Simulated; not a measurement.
# PB, PBE: a self-consistent calculation at fixed positions

Program: an electronic-structure code (development build), plane waves with its own PAW datasets. The cell matches entry 1541726 of the Crystallography Open Database, at 1.028 times its volume per atom.

## Input

Lengths are in Å, energies in eV and positions fractional. Keys for the starting density, mixing and convergence are left out.

```yaml
crystal:
  lattice:
    - [0.0, 2.296149, 2.296149]
    - [2.296149, 0.0, 2.296149]
    - [2.296149, 2.296149, 0.0]
  atoms:
    - { symbol: P, position: [0.25, 0.25, 0.25] }
    - { symbol: B, position: [0.0, 0.0, 0.0] }
kpoints:
  mp_grid: { grid: [7, 7, 7], shift: [0.0, 0.0, 0.0] }
magnetization:
  spin_polarized: false
scf:
  occupations: { method: fermi_dirac, width: 0.0105 }
  lower_state_search: "off"
hamiltonian:
  pseudopotentials: { kind: paw }
  xc: pbe
basis:
  ecutwfc: 420
```

## Result

- Free energy: -912.4318 eV per cell, -456.2159 eV per atom (its zero depends on the PAW datasets)
- Energy extrapolated to zero smearing: -912.4318 eV per cell
- Valence electrons: 8
- k-points at the start of the run: 20
- Spin: not polarised

Electrons near each atom are the smooth valence density's integral over a sphere (radii in Å: P 1.39, B 1.15). The spheres may overlap, only waves up to 11 Å⁻¹ are summed, and the values aren't ionic charges.

| Atom | Electrons |
|---|---|
| P 1 | 5.11 |
| B 2 | 3.20 |

Long-wave Fourier components of the smooth valence density, as its integral over the cell times exp(-iG·r), in electrons:

| h k l | d, Å | Re | Im |
|---|---|---|---|
| 0 0 1 | 2.651 | 1.20 | -1.31 |
| 0 1 0 | 2.651 | 1.20 | -1.31 |
| 1 0 0 | 2.651 | 1.20 | -1.31 |
| 1 1 1 | 2.651 | 1.20 | 1.31 |
| 0 1 1 | 2.296 | 0.02 | 0.00 |
| 1 0 1 | 2.296 | 0.02 | 0.00 |
| 1 1 0 | 2.296 | 0.02 | 0.00 |
| 1 2 1 | 1.624 | 0.04 | 0.00 |
| 2 1 1 | 1.624 | 0.04 | 0.00 |
| 0 1 -1 | 1.624 | 0.04 | 0.00 |
| 1 0 -1 | 1.624 | 0.04 | 0.00 |
| 1 1 2 | 1.624 | 0.04 | 0.00 |
| 1 -1 0 | 1.624 | 0.04 | 0.00 |
| 1 1 -1 | 1.385 | -0.09 | 0.27 |

This state isn't known to be the ground state.
